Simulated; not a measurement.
# S4Ag4Tl4, PBE: a self-consistent calculation at fixed positions

Program: an electronic-structure code (development build), plane waves with its own PAW datasets. The cell is a known structure type with other elements put in, then strained and with its atoms displaced. It was generated, and needn't be a real material.

## Input

Lengths are in Å, energies in eV and positions fractional. Keys for the starting density, mixing and convergence are left out.

```yaml
crystal:
  lattice:
    - [7.453818, -0.0144, 0.01838]
    - [-0.008933, 4.564093, 0.011251]
    - [0.021366, 0.021083, 8.624413]
  atoms:
    - { symbol: S, position: [0.377087, 0.278754, 0.07929] }
    - { symbol: S, position: [0.145578, 0.813302, 0.610916] }
    - { symbol: S, position: [0.832209, 0.231272, 0.423111] }
    - { symbol: S, position: [0.686972, 0.701873, 0.922361] }
    - { symbol: Ag, position: [0.661917, 0.155256, 0.091275] }
    - { symbol: Ag, position: [0.827159, 0.757611, 0.563898] }
    - { symbol: Ag, position: [0.172709, 0.187603, 0.39209] }
    - { symbol: Ag, position: [0.33373, 0.634547, 0.949363] }
    - { symbol: Tl, position: [0.473986, 0.190021, 0.676454] }
    - { symbol: Tl, position: [0.989997, 0.833852, 0.186947] }
    - { symbol: Tl, position: [0.972414, 0.235636, 0.83486] }
    - { symbol: Tl, position: [0.474016, 0.736102, 0.321291] }
kpoints:
  mp_grid: { grid: [3, 4, 2], shift: [0.0, 0.0, 0.5] }
magnetization:
  spin_polarized: false
scf:
  occupations: { method: fermi_dirac }
  lower_state_search: "off"
hamiltonian:
  pseudopotentials: { kind: paw }
  xc: pbe
basis:
  ecutwfc: 420
```

## Result

- Free energy: -79745.5427 eV per cell, -6645.4619 eV per atom (its zero depends on the PAW datasets)
- Energy extrapolated to zero smearing: -79745.5300 eV per cell
- Valence electrons: 152
- k-points at the start of the run: 12
- Spin: not polarised

Electrons near each atom are the smooth valence density's integral over a sphere (radii in Å: S 1.32, Ag 1.40, Tl 1.40). The spheres may overlap, only waves up to 11 Å⁻¹ are summed, and the values aren't ionic charges.

| Atom | Electrons |
|---|---|
| S 1 | 5.84 |
| S 2 | 5.23 |
| S 3 | 5.23 |
| S 4 | 5.19 |
| Ag 5 | 18.20 |
| Ag 6 | 18.04 |
| Ag 7 | 18.00 |
| Ag 8 | 18.35 |
| Tl 9 | 11.15 |
| Tl 10 | 11.22 |
| Tl 11 | 11.17 |
| Tl 12 | 11.18 |

Long-wave Fourier components of the smooth valence density, as its integral over the cell times exp(-iG·r), in electrons:

| h k l | d, Å | Re | Im |
|---|---|---|---|
| 0 0 1 | 8.624 | 2.38 | -8.22 |
| 1 0 0 | 7.454 | -1.51 | 0.35 |
| 1 0 1 | 5.653 | -22.2 | 0.24 |
| 1 0 -1 | 5.626 | -16.0 | -2.15 |
| 0 1 0 | 4.564 | 13.6 | -1.11 |
| 0 0 2 | 4.312 | 17.8 | -0.28 |
| 0 1 1 | 4.042 | -11.9 | -14.1 |
| 0 1 -1 | 4.026 | -7.40 | 6.36 |
| 1 -1 0 | 3.899 | 12.2 | 8.47 |
| 1 1 0 | 3.886 | 4.24 | 11.1 |
| 1 0 2 | 3.741 | 25.7 | 9.66 |
| 2 0 0 | 3.727 | -2.94 | 9.42 |
| 1 0 -2 | 3.724 | -32.2 | -2.54 |
| 1 -1 -1 | 3.555 | -29.2 | 20.9 |

This state isn't known to be the ground state.
